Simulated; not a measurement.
# K2IBr6, PBE: a self-consistent calculation at fixed positions

Program: an electronic-structure code (development build), plane waves with its own PAW datasets. The cell is a known structure type with other elements put in, then strained and with its atoms displaced. It was generated, and needn't be a real material.

## Input

Lengths are in Å, energies in eV and positions fractional. Keys for the starting density, mixing and convergence are left out.

```yaml
crystal:
  lattice:
    - [0.010997, 5.372534, 5.342261]
    - [5.440925, -0.070372, 5.42363]
    - [5.345842, 5.35882, 0.024711]
  atoms:
    - { symbol: K, position: [0.253361, 0.260529, 0.241865] }
    - { symbol: K, position: [0.745813, 0.755179, 0.749498] }
    - { symbol: I, position: [0.998399, 0.001493, 0.996144] }
    - { symbol: Br, position: [0.751877, 0.246586, 0.249147] }
    - { symbol: Br, position: [0.24669, 0.747275, 0.254633] }
    - { symbol: Br, position: [0.248206, 0.752444, 0.755501] }
    - { symbol: Br, position: [0.75353, 0.244701, 0.751573] }
    - { symbol: Br, position: [0.239213, 0.251516, 0.748516] }
    - { symbol: Br, position: [0.748242, 0.757407, 0.246698] }
kpoints:
  mp_grid: { grid: [3, 3, 3], shift: [0.0, 0.5, 0.5] }
magnetization:
  spin_polarized: false
scf:
  occupations: { method: fermi_dirac, width: 0.01 }
  lower_state_search: "off"
hamiltonian:
  pseudopotentials: { kind: paw }
  xc: pbe
total_charge: 1
basis:
  ecutwfc: 420
```

## Result

- Free energy: -27297.4380 eV per cell, -3033.0487 eV per atom (its zero depends on the PAW datasets)
- Energy extrapolated to zero smearing: -27297.4380 eV per cell
- Valence electrons: 76
- k-points at the start of the run: 14
- Spin: not polarised

Electrons near each atom are the smooth valence density's integral over a sphere (radii in Å: K 1.40, I 1.40, Br 1.40). The spheres may overlap, only waves up to 11 Å⁻¹ are summed, and the values aren't ionic charges.

| Atom | Electrons |
|---|---|
| K 1 | 7.76 |
| K 2 | 7.76 |
| I 3 | 14.82 |
| Br 4 | 5.98 |
| Br 5 | 5.96 |
| Br 6 | 5.99 |
| Br 7 | 5.98 |
| Br 8 | 5.99 |
| Br 9 | 5.99 |

Long-wave Fourier components of the smooth valence density, as its integral over the cell times exp(-iG·r), in electrons:

| h k l | d, Å | Re | Im |
|---|---|---|---|
| 0 1 0 | 6.315 | 14.8 | -0.10 |
| 1 1 1 | 6.206 | 15.6 | 0.33 |
| 1 0 0 | 6.189 | 14.8 | 0.15 |
| 0 0 1 | 6.168 | 15.0 | 0.30 |
| 1 0 1 | 5.400 | 10.1 | 0.69 |
| 0 1 1 | 5.387 | 10.1 | 0.57 |
| 1 1 0 | 5.370 | 10.1 | 0.85 |
| 1 -1 0 | 3.844 | 15.5 | 1.64 |
| 1 2 1 | 3.841 | 15.5 | -0.33 |
| 0 1 -1 | 3.827 | 15.4 | -1.19 |
| 2 1 1 | 3.788 | 15.5 | -0.46 |
| 1 1 2 | 3.785 | 15.4 | 1.32 |
| 1 0 -1 | 3.766 | 15.4 | -0.62 |
| 1 -1 1 | 3.283 | 10.7 | 0.50 |

This state isn't known to be the ground state.
